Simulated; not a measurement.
# Pt15Eu4S4, PBE: a self-consistent calculation at fixed positions

Program: an electronic-structure code (development build), plane waves with its own PAW datasets. The cell is a crystal's, with a point defect. It was generated, and needn't be a real material.

## Input

Lengths are in Å, energies in eV and positions fractional. Keys for the starting density, mixing and convergence are left out.

```yaml
crystal:
  lattice:
    - [8.498265, 4.884826, 0.20706]
    - [-3.137985, 5.413501, -0.035459]
    - [0.160621, 0.0385, 7.532527]
  atoms:
    - { symbol: Pt, position: [0.259419, 0.739217, 0.294281] }
    - { symbol: Pt, position: [0.259028, 0.258679, 0.308997] }
    - { symbol: Pt, position: [0.750136, 0.727597, 0.285143] }
    - { symbol: Pt, position: [0.996241, 0.500311, 0.312902] }
    - { symbol: Pt, position: [0.505486, 0.002169, 0.306456] }
    - { symbol: Pt, position: [0.009152, 0.514889, 0.685231] }
    - { symbol: Pt, position: [0.505451, 0.991272, 0.692412] }
    - { symbol: Pt, position: [0.241895, 0.246751, 0.697118] }
    - { symbol: Pt, position: [0.762072, 0.768081, 0.681666] }
    - { symbol: Pt, position: [0.263778, 0.746708, 0.679077] }
    - { symbol: Pt, position: [0.747725, 0.26282, 0.672462] }
    - { symbol: Eu, position: [0.015105, 0.007076, 0.499857] }
    - { symbol: Eu, position: [0.496173, 0.495216, 0.489419] }
    - { symbol: Pt, position: [0.179405, 0.495811, 0.99769] }
    - { symbol: Pt, position: [0.683392, 0.99599, 0.992829] }
    - { symbol: Pt, position: [0.341637, 0.988524, 0.003868] }
    - { symbol: Pt, position: [0.824094, 0.482369, 0.012907] }
    - { symbol: Eu, position: [0.002289, 0.017369, 0.000514] }
    - { symbol: Eu, position: [0.490686, 0.497257, 0.974802] }
    - { symbol: S, position: [0.167627, 0.516162, 0.499669] }
    - { symbol: S, position: [0.680915, 0.997381, 0.510787] }
    - { symbol: S, position: [0.335188, 0.022436, 0.481605] }
    - { symbol: S, position: [0.842983, 0.490399, 0.49913] }
kpoints:
  mp_grid: { grid: [2, 3, 3], shift: [0.0, 0.5, 0.0] }
magnetization:
  spin_polarized: false
scf:
  occupations: { method: fermi_dirac, width: 0.111 }
  lower_state_search: "off"
hamiltonian:
  pseudopotentials: { kind: paw }
  xc: pbe
total_charge: -1
basis:
  ecutwfc: 420
```

## Result

- Free energy: -226480.8633 eV per cell, -9846.9941 eV per atom (its zero depends on the PAW datasets)
- Energy extrapolated to zero smearing: -226478.6730 eV per cell
- Valence electrons: 363
- k-points at the start of the run: 10
- Spin: not polarised

Electrons near each atom are the smooth valence density's integral over a sphere (radii in Å: Pt 1.40, Eu 1.40, S 1.32). The spheres may overlap, only waves up to 11 Å⁻¹ are summed, and the values aren't ionic charges.

| Atom | Electrons |
|---|---|
| Pt 1 | 17.18 |
| Pt 2 | 17.30 |
| Pt 3 | 17.04 |
| Pt 4 | 17.49 |
| Pt 5 | 17.30 |
| Pt 6 | 17.49 |
| Pt 7 | 17.26 |
| Pt 8 | 17.12 |
| Pt 9 | 17.28 |
| Pt 10 | 17.20 |
| Pt 11 | 17.36 |
| Eu 12 | 14.77 |
| Eu 13 | 14.76 |
| Pt 14 | 16.83 |
| Pt 15 | 16.77 |
| Pt 16 | 16.81 |
| Pt 17 | 16.77 |
| Eu 18 | 14.61 |
| Eu 19 | 14.62 |
| S 20 | 6.76 |
| S 21 | 6.44 |
| S 22 | 6.57 |
| S 23 | 6.69 |

Long-wave Fourier components of the smooth valence density, as its integral over the cell times exp(-iG·r), in electrons:

| h k l | d, Å | Re | Im |
|---|---|---|---|
| 1 0 0 | 9.796 | -2.21 | -18.2 |
| 0 0 1 | 7.527 | -20.2 | 12.9 |
| 0 1 0 | 6.257 | -3.64 | 13.9 |
| 1 0 1 | 6.094 | -14.9 | 6.26 |
| 1 0 -1 | 5.851 | 10.3 | 5.60 |
| 1 -1 0 | 5.281 | -29.1 | 5.89 |
| 1 1 0 | 5.265 | -55.6 | 0.49 |
| 2 0 0 | 4.898 | -34.3 | 6.26 |
| 0 1 -1 | 4.840 | -10.3 | -8.46 |
| 0 1 1 | 4.784 | 14.7 | -0.20 |
| 1 -1 1 | 4.391 | -6.04 | -5.65 |
| 1 1 1 | 4.340 | 1.73 | 12.6 |
| 1 1 -1 | 4.289 | 10.3 | -15.3 |
| 1 -1 -1 | 4.258 | 3.59 | 14.6 |

This state isn't known to be the ground state.
